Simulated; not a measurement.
# Sr2MoFeO5, a composed functional: a self-consistent calculation at fixed positions

Program: an electronic-structure code (development build), plane waves with its own PAW datasets. The cell is a crystal's, with a point defect. It was generated, and needn't be a real material.

## Input

Lengths are in Å, energies in eV and positions fractional. Keys for the starting density, mixing and convergence are left out.

```yaml
crystal:
  lattice:
    - [1.1e-05, 5.430928, 0.000521]
    - [5.429881, 1.1e-05, 0.001393]
    - [2.713958, 2.7151, -3.852131]
  atoms:
    - { symbol: Sr, position: [0.751982, 0.228022, 0.509836] }
    - { symbol: Sr, position: [0.223232, 0.765134, 0.502433] }
    - { symbol: Mo, position: [0.506204, 0.467265, 0.990836] }
    - { symbol: Fe, position: [0.009526, 0.028071, 0.987715] }
    - { symbol: O, position: [0.247118, 0.220157, 0.504948] }
    - { symbol: O, position: [0.740067, 0.748592, 0.492371] }
    - { symbol: O, position: [0.235353, 0.220625, 0.01485] }
    - { symbol: O, position: [0.219706, 0.755069, 0.008483] }
    - { symbol: O, position: [0.742903, 0.748447, 0.004867] }
kpoints:
  mp_grid: { grid: [4, 4, 5], shift: [0.5, 0.5, 0.5] }
magnetization:
  spin_polarized: false
scf:
  occupations: { method: fermi_dirac }
  lower_state_search: "off"
hamiltonian:
  pseudopotentials: { kind: paw }
  xc: { exchange: r2scan, correlation: pbe }
basis:
  ecutwfc: 500
```

## Result

- Free energy: -19410.7286 eV per cell, -2156.7476 eV per atom (its zero depends on the PAW datasets)
- Energy extrapolated to zero smearing: -19410.7044 eV per cell
- Valence electrons: 80
- k-points at the start of the run: 40
- Spin: not polarised

Electrons near each atom are the smooth valence density's integral over a sphere (radii in Å: Sr 1.40, Mo 1.40, Fe 1.40, O 0.95). The spheres may overlap, only waves up to 11 Å⁻¹ are summed, and the values aren't ionic charges.

| Atom | Electrons |
|---|---|
| Sr 1 | 8.09 |
| Sr 2 | 8.11 |
| Mo 3 | 13.09 |
| Fe 4 | 17.06 |
| O 5 | 5.79 |
| O 6 | 5.77 |
| O 7 | 5.89 |
| O 8 | 5.74 |
| O 9 | 5.72 |

Long-wave Fourier components of the smooth valence density, as its integral over the cell times exp(-iG·r), in electrons:

| h k l | d, Å | Re | Im |
|---|---|---|---|
| 0 1 0 | 4.440 | 6.80 | 1.18 |
| 1 0 0 | 4.440 | 5.43 | -5.45 |
| 1 0 1 | 4.439 | 2.98 | -5.14 |
| 0 1 1 | 4.438 | 2.78 | 1.39 |
| 0 0 1 | 3.853 | 15.3 | 1.00 |
| 1 1 1 | 3.840 | 14.9 | 0.32 |
| 1 -1 0 | 3.840 | 25.0 | -3.44 |
| 1 1 0 | 2.720 | 12.9 | -2.47 |
| 1 -1 1 | 2.720 | 20.8 | -0.10 |
| 1 -1 -1 | 2.720 | 21.0 | -1.13 |
| 1 1 2 | 2.719 | 13.0 | -0.21 |
| 2 0 1 | 2.716 | 21.2 | -0.90 |
| 0 2 1 | 2.715 | 19.8 | 1.24 |
| 0 1 -1 | 2.322 | 2.73 | 0.29 |

This state isn't known to be the ground state.
